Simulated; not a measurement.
# Zn2Sr2Nb2, PBE with spin-orbit coupling: a self-consistent calculation at fixed positions

Program: an electronic-structure code (development build), plane waves with its own PAW datasets. The cell is a known structure type with other elements put in, at an estimated volume. It was generated, and needn't be a real material.

## Input

Lengths are in Å, energies in eV and positions fractional. Keys for the starting density, mixing and convergence are left out.

```yaml
crystal:
  lattice:
    - [4.517182, 0.0, 0.0]
    - [0.0, 4.517182, 0.0]
    - [0.0, 0.0, 7.518922]
  atoms:
    - { symbol: Zn, position: [0.75, 0.25, 0.5] }
    - { symbol: Zn, position: [0.25, 0.75, 0.5] }
    - { symbol: Sr, position: [0.25, 0.25, 0.1702] }
    - { symbol: Sr, position: [0.75, 0.75, 0.8298] }
    - { symbol: Nb, position: [0.25, 0.25, 0.7145], spin: 1, spin_axis: [-0.96987, 0.21371, -0.11693] }
    - { symbol: Nb, position: [0.75, 0.75, 0.2855], spin: 1, spin_axis: [-0.96987, 0.21371, -0.11693] }
kpoints:
  mp_grid: { grid: [4, 4, 3], shift: [0.5, 0.5, 0.0] }
magnetization:
  noncollinear: true
  spin_orbit: true
scf:
  occupations: { method: fermi_dirac }
hamiltonian:
  pseudopotentials: { kind: paw_fr }
  xc: pbe
basis:
  ecutwfc: 420
```

## Result

- Free energy: -22830.3625 eV per cell, -3805.0604 eV per atom (its zero depends on the PAW datasets)
- Energy extrapolated to zero smearing: -22830.2807 eV per cell
- Valence electrons: 70
- k-points at the start of the run: 48 (the crystal's symmetry wasn't imposed)
- Spin: spinor wavefunctions
- Total spin moment of the cell: about (0.0, 0.0, 0.0) μB

Electrons near each atom are the smooth valence density's integral over a sphere (radii in Å: Zn 1.40, Sr 1.40, Nb 1.40). The spheres may overlap, only waves up to 11 Å⁻¹ are summed, and the values aren't ionic charges. The spin moments are the program's own, under a smooth weight round each atom that overlaps its neighbours', so an atom can show some of a neighbour's spin and they needn't add up to the total.

| Atom | Electrons | Spin moment (x, y, z), μB |
|---|---|---|
| Zn 1 | 11.34 | 0.00, 0.00, 0.00 |
| Zn 2 | 11.34 | 0.00, 0.00, 0.00 |
| Sr 3 | 8.11 | 0.00, 0.00, 0.03 |
| Sr 4 | 8.11 | 0.00, 0.00, -0.03 |
| Nb 5 | 11.20 | 0.00, 0.00, -1.30 |
| Nb 6 | 11.20 | -0.01, 0.00, 1.30 |

Long-wave Fourier components of the smooth valence density, as its integral over the cell times exp(-iG·r), in electrons:

| h k l | d, Å | Re | Im |
|---|---|---|---|
| 0 0 1 | 7.519 | -19.4 | 0.00 |
| 0 1 1 | 3.872 | 6.17 | 0.00 |
| 0 1 -1 | 3.872 | -6.17 | 0.00 |
| 1 0 1 | 3.872 | 6.17 | 0.00 |
| 1 0 -1 | 3.872 | -6.17 | 0.00 |
| 0 0 2 | 3.760 | -2.61 | 0.00 |
| 1 1 0 | 3.194 | -6.71 | 0.00 |
| 1 -1 0 | 3.194 | 6.71 | 0.00 |
| 1 1 1 | 2.940 | -18.0 | 0.00 |
| 1 1 -1 | 2.940 | -18.0 | 0.00 |
| 1 -1 1 | 2.940 | 18.0 | 0.00 |
| 1 -1 -1 | 2.940 | 18.0 | 0.00 |
| 0 1 2 | 2.890 | -13.1 | 0.00 |
| 0 1 -2 | 2.890 | 13.1 | 0.00 |

This state isn't known to be the ground state.
